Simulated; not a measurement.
# SbMn2Li3O6, PBEsol: a self-consistent calculation at fixed positions

Program: an electronic-structure code (development build), plane waves with its own PAW datasets. The cell is a known structure type with other elements put in, at an estimated volume. It was generated, and needn't be a real material.

## Input

Lengths are in Å, energies in eV and positions fractional. Keys for the starting density, mixing and convergence are left out.

```yaml
crystal:
  lattice:
    - [2.55854208, 4.42003705, 0.0]
    - [2.55854208, -4.42003705, 0.0]
    - [1.73174703, 0.0, -5.03353189]
  atoms:
    - { symbol: Sb, position: [0.0, 0.0, 0.0] }
    - { symbol: Mn, position: [0.6664, 0.3336, 0.0], spin: 4.5 }
    - { symbol: Mn, position: [0.3336, 0.6664, 0.0], spin: -4.5 }
    - { symbol: Li, position: [0.5, 0.5, 0.5] }
    - { symbol: Li, position: [0.8328, 0.1672, 0.5] }
    - { symbol: Li, position: [0.1672, 0.8328, 0.5] }
    - { symbol: O, position: [0.6316, 0.943, 0.2094] }
    - { symbol: O, position: [0.057, 0.3684, 0.7906] }
    - { symbol: O, position: [0.3684, 0.057, 0.7906] }
    - { symbol: O, position: [0.943, 0.6316, 0.2094] }
    - { symbol: O, position: [0.7579, 0.7579, 0.8039] }
    - { symbol: O, position: [0.2421, 0.2421, 0.1961] }
kpoints:
  mp_grid: { grid: [4, 4, 4], shift: [0.0, 0.0, 0.5] }
magnetization:
  spin_polarized: true
scf:
  occupations: { method: fermi_dirac, width: 0.0914 }
hamiltonian:
  pseudopotentials: { kind: paw }
  xc: pbesol
basis:
  ecutwfc: 420
```

## Result

- Free energy: -18121.9197 eV per cell, -1510.1600 eV per atom (its zero depends on the PAW datasets)
- Energy extrapolated to zero smearing: -18121.9176 eV per cell
- Valence electrons: 90
- k-points at the start of the run: 20
- Spin: collinear
- Total spin moment of the cell: about 0.0 μB

Electrons near each atom are the smooth valence density's integral over a sphere (radii in Å: Sb 1.40, Mn 1.40, Li 1.40, O 0.95). The spheres may overlap, only waves up to 11 Å⁻¹ are summed, and the values aren't ionic charges. The spin moments are the program's own, from other spheres that don't overlap.

| Atom | Electrons | Spin moment, μB |
|---|---|---|
| Sb 1 | 15.23 | 0.00 |
| Mn 2 | 14.98 | 3.81 |
| Mn 3 | 14.98 | -3.81 |
| Li 4 | 2.88 | 0.00 |
| Li 5 | 2.96 | 0.00 |
| Li 6 | 2.96 | 0.00 |
| O 7 | 5.83 | 0.00 |
| O 8 | 5.83 | 0.00 |
| O 9 | 5.83 | 0.00 |
| O 10 | 5.83 | 0.00 |
| O 11 | 5.86 | 0.00 |
| O 12 | 5.86 | 0.00 |

Long-wave Fourier components of the smooth valence density, as its integral over the cell times exp(-iG·r), in electrons:

| h k l | d, Å | Re | Im |
|---|---|---|---|
| 0 0 1 | 5.034 | 39.6 | 0.00 |
| 1 -1 0 | 4.420 | 1.51 | 0.00 |
| 0 1 0 | 4.245 | 2.01 | 0.00 |
| 1 0 0 | 4.245 | 2.01 | 0.00 |
| 0 1 1 | 3.828 | 0.54 | 0.00 |
| 1 0 1 | 3.828 | 0.54 | 0.00 |
| 1 -1 1 | 3.321 | -0.12 | 0.00 |
| 1 -1 -1 | 3.321 | -0.12 | 0.00 |
| 0 1 -1 | 2.867 | -1.98 | 0.00 |
| 1 0 -1 | 2.867 | -1.98 | 0.00 |
| 1 1 1 | 2.525 | 21.0 | 0.00 |
| 0 0 2 | 2.517 | 11.1 | 0.00 |
| 1 -2 0 | 2.517 | 17.8 | 0.00 |
| 2 -1 0 | 2.517 | 17.8 | 0.00 |

This state isn't known to be the ground state.
